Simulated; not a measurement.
# CdS4GaBr, a composed functional: a self-consistent calculation at fixed positions

Program: an electronic-structure code (development build), plane waves with its own PAW datasets. The cell is a crystal's, with a point defect. It was generated, and needn't be a real material.

## Input

Lengths are in Å, energies in eV and positions fractional. Keys for the starting density, mixing and convergence are left out.

```yaml
crystal:
  lattice:
    - [3.961734, -0.089387, -0.019796]
    - [-2.058278, 3.505919, -0.039805]
    - [-0.064345, -0.186544, 13.185456]
  atoms:
    - { symbol: Cd, position: [0.073462, 0.052972, 0.352943] }
    - { symbol: S, position: [0.376741, 0.666802, 0.110722] }
    - { symbol: Ga, position: [0.409345, 0.673153, 0.274061] }
    - { symbol: Br, position: [0.418978, 0.69363, 0.81134] }
    - { symbol: S, position: [0.959201, 0.989994, 0.544391] }
    - { symbol: S, position: [0.681715, 0.38718, 0.934217] }
    - { symbol: S, position: [0.353063, 0.667455, 0.589307] }
kpoints:
  mp_grid: { grid: [3, 3, 1], shift: [0, 0, 0] }
magnetization:
  spin_polarized: false
scf:
  occupations: { method: fermi_dirac }
hamiltonian:
  pseudopotentials: { kind: paw }
  xc:
    exchange: pbe
    correlation: pbe
    exx: { coeff: 0.469, omega: 0.261 }
basis:
  ecutwfc: 420
```

## Result

The hybrid ran on the mesh above. Its free energy and density were then corrected to a 5×5×2 mesh, by adding the change that a PBE run showed between the two meshes.

- Free energy: -18436.9766 eV per cell, -2633.8538 eV per atom (its zero depends on the PAW datasets)
- Valence electrons: 64
- k-points at the start of the run: 5
- Spin: not polarised

Electrons near each atom are the smooth valence density's integral over a sphere (radii in Å: Cd 1.40, S 1.32, Ga 1.40, Br 1.40). The spheres may overlap, only waves up to 11 Å⁻¹ are summed, and the values aren't ionic charges.

| Atom | Electrons |
|---|---|
| Cd 1 | 18.90 |
| S 2 | 5.10 |
| Ga 3 | 12.27 |
| Br 4 | 5.90 |
| S 5 | 5.30 |
| S 6 | 4.75 |
| S 7 | 5.21 |

Long-wave Fourier components of the smooth valence density, as its integral over the cell times exp(-iG·r), in electrons:

| h k l | d, Å | Re | Im |
|---|---|---|---|
| 0 0 1 | 13.181 | -11.7 | -18.7 |
| 0 0 2 | 6.590 | -9.74 | 16.5 |
| 0 0 3 | 4.394 | 12.7 | 8.82 |
| 1 -1 0 | 3.504 | 13.5 | 15.1 |
| 0 1 0 | 3.458 | 5.88 | 10.8 |
| 1 -1 1 | 3.391 | -5.56 | -13.2 |
| 1 -1 -1 | 3.382 | -18.3 | 8.24 |
| 1 0 0 | 3.370 | -0.33 | -14.5 |
| 0 1 -1 | 3.368 | -15.4 | 7.98 |
| 0 1 1 | 3.321 | -9.85 | -6.79 |
| 0 0 4 | 3.295 | -7.83 | -19.2 |
| 1 0 -1 | 3.284 | -1.39 | 10.0 |
| 1 0 1 | 3.247 | -21.1 | 1.79 |
| 1 -1 2 | 3.101 | 2.24 | 1.93 |

This state isn't known to be the ground state.
